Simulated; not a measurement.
# Sn2N4Se4C4, r2SCAN: a self-consistent calculation at fixed positions

Program: an electronic-structure code (development build), plane waves with its own PAW datasets. The cell is a slab in vacuum. It was generated, and needn't be a real material.

## Input

Lengths are in Å, energies in eV and positions fractional. Keys for the starting density, mixing and convergence are left out.

```yaml
crystal:
  lattice:
    - [12.295444, 0.0, 0.0]
    - [0.344002, -5.18216, 0.0]
    - [0.0, 0.0, 15.070834]
  atoms:
    - { symbol: Sn, position: [0.319017, 0.147649, 0.077327] }
    - { symbol: Sn, position: [0.850573, 0.768061, 0.12012] }
    - { symbol: "N", position: [0.954432, 0.066, 0.068699] }
    - { symbol: "N", position: [0.224192, 0.838531, 0.145576] }
    - { symbol: "N", position: [0.449255, 0.8346, 0.119961] }
    - { symbol: "N", position: [0.720384, 0.110706, 0.084868] }
    - { symbol: Se, position: [0.611118, 0.650333, 0.23313] }
    - { symbol: Se, position: [0.832595, 0.168856, 0.266767] }
    - { symbol: C, position: [0.52137, 0.757282, 0.169423] }
    - { symbol: C, position: [0.650288, 0.16265, 0.034627] }
    - { symbol: C, position: [0.018711, 0.204752, 0.034263] }
    - { symbol: C, position: [0.161182, 0.720841, 0.188497] }
    - { symbol: Se, position: [0.375529, 0.280535, 0.277253] }
    - { symbol: Se, position: [0.078186, 0.534734, 0.229547] }
kpoints:
  mp_grid: { grid: [2, 4, 1], shift: [0.5, 0.5, 0.0] }
magnetization:
  spin_polarized: false
scf:
  occupations: { method: fermi_dirac, width: 0.0165 }
  lower_state_search: "off"
hamiltonian:
  pseudopotentials: { kind: paw }
  xc: r2scan
basis:
  ecutwfc: 500
```

## Result

- Free energy: -36521.6471 eV per cell, -2608.6891 eV per atom (its zero depends on the PAW datasets)
- Energy extrapolated to zero smearing: -36521.6340 eV per cell
- Valence electrons: 128
- k-points at the start of the run: 4
- Spin: not polarised

Electrons near each atom are the smooth valence density's integral over a sphere (radii in Å: Sn 1.40, N 1.02, Se 1.40, C 1.06). The spheres may overlap, only waves up to 11 Å⁻¹ are summed, and the values aren't ionic charges.

| Atom | Electrons |
|---|---|
| Sn 1 | 11.91 |
| Sn 2 | 11.94 |
| N 3 | 5.25 |
| N 4 | 5.26 |
| N 5 | 5.25 |
| N 6 | 5.33 |
| Se 7 | 15.64 |
| Se 8 | 14.59 |
| C 9 | 5.10 |
| C 10 | 4.43 |
| C 11 | 4.22 |
| C 12 | 4.98 |
| Se 13 | 14.54 |
| Se 14 | 15.59 |

Long-wave Fourier components of the smooth valence density, as its integral over the cell times exp(-iG·r), in electrons:

| h k l | d, Å | Re | Im |
|---|---|---|---|
| 0 0 1 | 15.071 | 47.5 | -98.4 |
| 1 0 0 | 12.268 | 0.50 | 3.71 |
| 1 0 1 | 9.514 | 6.43 | 1.66 |
| 1 0 -1 | 9.514 | 0.31 | -0.05 |
| 0 0 2 | 7.535 | -43.0 | -47.0 |
| 1 0 2 | 6.421 | 2.71 | -6.16 |
| 1 0 -2 | 6.421 | 2.41 | 1.27 |
| 2 0 0 | 6.134 | -4.79 | 14.7 |
| 2 0 1 | 5.682 | 4.88 | 7.49 |
| 2 0 -1 | 5.682 | -12.6 | 2.92 |
| 0 1 0 | 5.182 | 4.64 | -6.16 |
| 0 0 3 | 5.024 | -10.9 | 15.1 |
| 0 1 1 | 4.901 | 15.6 | 9.21 |
| 0 1 -1 | 4.901 | 15.6 | -3.28 |

This state isn't known to be the ground state.
